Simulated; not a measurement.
# Se6ReCs, a composed functional: a self-consistent calculation at fixed positions

Program: an electronic-structure code (development build), plane waves with its own PAW datasets. The cell is a known structure type with other elements put in, at an estimated volume. It was generated, and needn't be a real material.

## Input

Lengths are in Å, energies in eV and positions fractional. Keys for the starting density, mixing and convergence are left out.

```yaml
crystal:
  lattice:
    - [4.71935916, 2.72472832, 3.26122004]
    - [-4.71935916, 2.72472832, 3.26122004]
    - [0.0, -5.4494446, 3.26122004]
  atoms:
    - { symbol: Se, position: [0.1926, 0.9201, 0.2905] }
    - { symbol: Se, position: [0.2905, 0.1926, 0.9201] }
    - { symbol: Se, position: [0.9201, 0.2905, 0.1926] }
    - { symbol: Se, position: [0.8074, 0.0799, 0.7095] }
    - { symbol: Se, position: [0.7095, 0.8074, 0.0799] }
    - { symbol: Se, position: [0.0799, 0.7095, 0.8074] }
    - { symbol: Re, position: [0.0, 0.0, 0.0] }
    - { symbol: Cs, position: [0.5, 0.5, 0.5] }
kpoints:
  mp_grid: { grid: [3, 3, 3], shift: [0.5, 0.5, 0.5] }
magnetization:
  spin_polarized: false
scf:
  occupations: { method: gaussian, width: 0.0322 }
  lower_state_search: "off"
hamiltonian:
  pseudopotentials: { kind: paw }
  xc: { exchange: { rpbe: 0.22, b88: 0.78 }, correlation: vwn5 }
basis:
  ecutwfc: 420
```

## Result

- Free energy: -49846.4045 eV per cell, -6230.8006 eV per atom (its zero depends on the PAW datasets)
- Energy extrapolated to zero smearing: -49846.4015 eV per cell
- Valence electrons: 120
- k-points at the start of the run: 6
- Spin: not polarised

Electrons near each atom are the smooth valence density's integral over a sphere (radii in Å: Se 1.40, Re 1.40, Cs 1.40). The spheres may overlap, only waves up to 11 Å⁻¹ are summed, and the values aren't ionic charges.

| Atom | Electrons |
|---|---|
| Se 1 | 15.13 |
| Se 2 | 15.13 |
| Se 3 | 15.13 |
| Se 4 | 15.13 |
| Se 5 | 15.13 |
| Se 6 | 15.13 |
| Re 7 | 14.78 |
| Cs 8 | 6.71 |

Long-wave Fourier components of the smooth valence density, as its integral over the cell times exp(-iG·r), in electrons:

| h k l | d, Å | Re | Im |
|---|---|---|---|
| 0 0 1 | 6.273 | 34.4 | 0.00 |
| 0 1 0 | 6.273 | 34.4 | 0.00 |
| 1 0 0 | 6.273 | 34.4 | 0.00 |
| 0 1 -1 | 4.719 | 16.6 | 0.00 |
| 1 0 -1 | 4.719 | 16.6 | 0.00 |
| 1 -1 0 | 4.719 | 16.6 | 0.00 |
| 0 1 1 | 4.198 | 15.9 | 0.00 |
| 1 0 1 | 4.198 | 15.9 | 0.00 |
| 1 1 0 | 4.198 | 15.9 | 0.00 |
| 1 1 -1 | 3.771 | 18.3 | 0.00 |
| 1 -1 1 | 3.771 | 18.3 | 0.00 |
| 1 -1 -1 | 3.771 | 18.3 | 0.00 |
| 1 1 1 | 3.261 | -50.9 | 0.00 |
| 0 0 2 | 3.136 | -12.4 | 0.00 |

This state isn't known to be the ground state.
